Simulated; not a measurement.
# Ba2Fe4S6, r2SCAN +U: a self-consistent calculation at fixed positions

Program: an electronic-structure code (development build), plane waves with its own PAW datasets. The cell is strained, with displaced atoms. It was generated, and needn't be a real material.

## Input

Lengths are in Å, energies in eV and positions fractional. Keys for the starting density, mixing and convergence are left out.

```yaml
crystal:
  lattice:
    - [4.450214, 5.598865, -0.038805]
    - [4.369016, -5.535294, -0.000481]
    - [0.023643, 0.018057, -5.294735]
  atoms:
    - { symbol: Ba, position: [0.62669, 0.31132, 0.729815] }
    - { symbol: Ba, position: [0.32194, 0.697439, 0.259475] }
    - { symbol: Fe, position: [0.885776, 0.860716, 0.9877] }
    - { symbol: Fe, position: [0.177565, 0.163519, 0.509591] }
    - { symbol: Fe, position: [0.153671, 0.168198, 0.014283] }
    - { symbol: Fe, position: [0.79428, 0.811897, 0.491027] }
    - { symbol: S, position: [0.537999, 0.800184, 0.746398] }
    - { symbol: S, position: [0.413234, 0.158826, 0.225747] }
    - { symbol: S, position: [0.827099, 0.630862, 0.18242] }
    - { symbol: S, position: [0.173221, 0.409879, 0.765834] }
    - { symbol: S, position: [0.10967, 0.910822, 0.738968] }
    - { symbol: S, position: [0.868688, 0.032032, 0.288426] }
kpoints:
  mp_grid: { grid: [3, 3, 4], shift: [0.0, 0.5, 0.0] }
magnetization:
  spin_polarized: false
scf:
  occupations: { method: fermi_dirac }
  lower_state_search: "off"
hamiltonian:
  pseudopotentials: { kind: paw }
  xc: r2scan
  hubbard:
    projectors: all-electron-ortho-atomic
    sites: [{ species: Fe, l: d, u_eff: 3.2 }]
basis:
  ecutwfc: 500
```

## Result

- Free energy: -35302.6528 eV per cell, -2941.8877 eV per atom (its zero depends on the PAW datasets)
- Energy extrapolated to zero smearing: -35302.5987 eV per cell
- Valence electrons: 120
- k-points at the start of the run: 19
- Spin: not polarised

Electrons near each atom are the smooth valence density's integral over a sphere (radii in Å: Ba 1.40, Fe 1.40, S 1.32). The spheres may overlap, only waves up to 11 Å⁻¹ are summed, and the values aren't ionic charges.

| Atom | Electrons |
|---|---|
| Ba 1 | 7.30 |
| Ba 2 | 7.33 |
| Fe 3 | 16.99 |
| Fe 4 | 16.08 |
| Fe 5 | 16.10 |
| Fe 6 | 16.57 |
| S 7 | 5.36 |
| S 8 | 5.53 |
| S 9 | 5.92 |
| S 10 | 5.51 |
| S 11 | 5.77 |
| S 12 | 6.15 |

Eigenvalues of the Hubbard occupation matrices (for one spin):

- Fe 3 3d: 0.35 0.57 0.76 0.90 0.94
- Fe 4 3d: 0.26 0.41 0.89 0.93 0.95
- Fe 5 3d: 0.30 0.38 0.87 0.94 0.96
- Fe 6 3d: 0.29 0.52 0.83 0.90 0.94

Long-wave Fourier components of the smooth valence density, as its integral over the cell times exp(-iG·r), in electrons:

| h k l | d, Å | Re | Im |
|---|---|---|---|
| 1 0 0 | 6.962 | 24.1 | -3.95 |
| 0 1 0 | 6.864 | 30.7 | 2.99 |
| 1 -1 0 | 5.566 | 54.6 | -2.27 |
| 0 0 1 | 5.295 | 0.29 | 0.39 |
| 1 1 0 | 4.409 | -19.4 | 0.97 |
| 1 0 1 | 4.237 | 8.58 | -4.08 |
| 0 1 1 | 4.198 | 5.49 | -3.81 |
| 1 0 -1 | 4.192 | 8.08 | -1.87 |
| 0 1 -1 | 4.187 | -3.15 | 0.74 |
| 1 -1 1 | 3.849 | 0.89 | -3.22 |
| 1 -1 -1 | 3.824 | -0.17 | -2.83 |
| 2 0 0 | 3.481 | -22.3 | -1.84 |
| 2 -1 0 | 3.438 | 34.6 | 1.14 |
| 0 2 0 | 3.432 | -27.7 | -0.05 |

This state isn't known to be the ground state.
